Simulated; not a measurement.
# Cr8, revPBE +U: a self-consistent calculation at fixed positions

Program: an electronic-structure code (development build), plane waves with its own PAW datasets. The cell is a known structure type with other elements put in, at an estimated volume. It was generated, and needn't be a real material.

## Input

Lengths are in Å, energies in eV and positions fractional. Keys for the starting density, mixing and convergence are left out.

```yaml
crystal:
  lattice:
    - [1.328678, 2.301338, 0.0]
    - [3.986034, -2.301338, 0.0]
    - [0.0, 0.0, 8.56406]
  atoms:
    - { symbol: Cr, position: [0.0, 0.0, 0.0], spin: 3.0 }
    - { symbol: Cr, position: [0.5, 0.5, 0.0], spin: 3.0 }
    - { symbol: Cr, position: [0.0, 0.0, 0.5], spin: 3.0 }
    - { symbol: Cr, position: [0.5, 0.5, 0.5], spin: 3.0 }
    - { symbol: Cr, position: [0.0, 0.3333, 0.25], spin: 3.0 }
    - { symbol: Cr, position: [0.5, 0.8333, 0.25], spin: 3.0 }
    - { symbol: Cr, position: [0.49995, 0.16665, 0.75], spin: 3.0 }
    - { symbol: Cr, position: [0.99995, 0.66665, 0.75], spin: 3.0 }
kpoints:
  mp_grid: { grid: [7, 4, 2], shift: [0.5, 0.0, 0.5] }
magnetization:
  spin_polarized: true
  magnetic_field: -16.33
scf:
  occupations: { method: methfessel_paxton, width: 0.2667 }
hamiltonian:
  pseudopotentials: { kind: paw }
  xc: revpbe
  hubbard:
    projectors: all-electron-ortho-atomic
    sites: [{ species: Cr, l: d, u_eff: 3.67 }]
basis:
  ecutwfc: 420
```

## Result

- Free energy: -27026.2931 eV per cell, -3378.2866 eV per atom (its zero depends on the PAW datasets)
- Energy extrapolated to zero smearing: -27026.2891 eV per cell
- Valence electrons: 112
- k-points at the start of the run: 28 (the crystal's symmetry wasn't imposed)
- Spin: collinear
- Total spin moment of the cell: about 0.0 μB

Electrons near each atom are the smooth valence density's integral over a sphere (radii in Å: Cr 1.40). The spheres may overlap, only waves up to 11 Å⁻¹ are summed, and the values aren't ionic charges. The spin moments are the program's own, from other spheres that don't overlap.

| Atom | Electrons | Spin moment, μB |
|---|---|---|
| Cr 1 | 13.64 | 3.69 |
| Cr 2 | 13.64 | -3.69 |
| Cr 3 | 13.64 | 3.69 |
| Cr 4 | 13.64 | -3.69 |
| Cr 5 | 13.64 | 3.72 |
| Cr 6 | 13.64 | -3.72 |
| Cr 7 | 13.64 | -3.72 |
| Cr 8 | 13.64 | 3.72 |

Long-wave Fourier components of the smooth valence density, as its integral over the cell times exp(-iG·r), in electrons:

| h k l | d, Å | Re | Im |
|---|---|---|---|
| 1 -1 0 | 2.301 | 15.3 | 0.00 |
| 0 2 0 | 2.301 | 15.5 | 0.00 |
| 1 1 0 | 2.301 | 15.3 | 0.00 |
| 1 -1 1 | 2.223 | 25.7 | 0.00 |
| 1 -1 -1 | 2.223 | -25.7 | 0.00 |
| 1 1 1 | 2.223 | -25.7 | -0.01 |
| 1 1 -1 | 2.223 | 25.7 | 0.01 |
| 0 2 1 | 2.223 | 25.7 | 0.01 |
| 0 2 -1 | 2.223 | -25.7 | -0.01 |
| 0 0 4 | 2.141 | 57.2 | 0.00 |
| 1 -1 2 | 2.027 | 40.7 | 0.00 |
| 1 -1 -2 | 2.027 | 40.7 | 0.00 |
| 0 2 2 | 2.027 | 40.6 | 0.00 |
| 0 2 -2 | 2.027 | 40.6 | 0.00 |

This state isn't known to be the ground state.
